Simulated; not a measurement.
# CrCoNa2S4, LDA +U: a self-consistent calculation at fixed positions

Program: an electronic-structure code (development build), plane waves with its own PAW datasets. The cell is a known structure type with other elements put in, at an estimated volume. It was generated, and needn't be a real material.

## Input

Lengths are in Å, energies in eV and positions fractional. Keys for the starting density, mixing and convergence are left out.

```yaml
crystal:
  lattice:
    - [4.357843, 4.423103, 0.0]
    - [4.357843, -4.423103, 0.0]
    - [4.36451, 0.0, -4.390492]
  atoms:
    - { symbol: Cr, position: [0.0054, 0.9946, 0.5] }
    - { symbol: Co, position: [0.25505, 0.74495, 0.0] }
    - { symbol: Na, position: [0.7966, 0.2034, 0.0] }
    - { symbol: Na, position: [0.5373, 0.4627, 0.5] }
    - { symbol: S, position: [0.6156, 0.8502, 0.9741] }
    - { symbol: S, position: [0.1498, 0.3844, 0.0259] }
    - { symbol: S, position: [0.3335, 0.0803, 0.5618] }
    - { symbol: S, position: [0.9197, 0.6665, 0.4382] }
kpoints:
  mp_grid: { grid: [4, 4, 4], shift: [0.0, 0.0, 0.5] }
magnetization:
  spin_polarized: true
scf:
  occupations: { method: fermi_dirac }
hamiltonian:
  pseudopotentials: { kind: paw }
  xc: lda
  hubbard:
    projectors: atomic
    sites:
      - { species: Co, l: d, u_eff: 1.51 }
      - { species: Cr, l: d, u_eff: 1.32 }
    double_counting: amf
basis:
  ecutwfc: 420
```

## Result

- Free energy: -14801.1120 eV per cell, -1850.1390 eV per atom (its zero depends on the PAW datasets)
- Energy extrapolated to zero smearing: -14801.0349 eV per cell
- Valence electrons: 73
- k-points at the start of the run: 20
- Spin: collinear
- Total spin moment of the cell: about -0.6 μB

Electrons near each atom are the smooth valence density's integral over a sphere (radii in Å: Cr 1.40, Co 1.39, Na 1.40, S 1.32). The spheres may overlap, only waves up to 11 Å⁻¹ are summed, and the values aren't ionic charges. The spin moments are the program's own, from other spheres that don't overlap.

| Atom | Electrons | Spin moment, μB |
|---|---|---|
| Cr 1 | 13.25 | 2.03 |
| Co 2 | 16.79 | -1.90 |
| Na 3 | 8.37 | -0.01 |
| Na 4 | 8.53 | -0.01 |
| S 5 | 5.33 | -0.12 |
| S 6 | 5.33 | -0.12 |
| S 7 | 5.33 | -0.12 |
| S 8 | 5.33 | -0.12 |

Long-wave Fourier components of the smooth valence density, as its integral over the cell times exp(-iG·r), in electrons:

| h k l | d, Å | Re | Im |
|---|---|---|---|
| 0 1 1 | 5.072 | -3.47 | 11.3 |
| 1 0 1 | 5.072 | -3.47 | -11.3 |
| 0 1 0 | 5.067 | 6.96 | 8.50 |
| 1 0 0 | 5.067 | 6.96 | -8.50 |
| 1 -1 0 | 4.423 | -2.08 | 0.88 |
| 0 0 1 | 4.391 | 3.75 | 0.00 |
| 1 1 1 | 4.358 | 3.73 | 0.00 |
| 1 -1 1 | 3.116 | -33.2 | 18.9 |
| 1 -1 -1 | 3.116 | -33.2 | 18.9 |
| 0 2 1 | 3.104 | -34.4 | 2.43 |
| 2 0 1 | 3.104 | -34.4 | -2.43 |
| 1 1 2 | 3.095 | 25.5 | 0.00 |
| 1 1 0 | 3.091 | 25.4 | 0.00 |
| 1 -2 -1 | 2.662 | -7.16 | 3.15 |

This state isn't known to be the ground state.
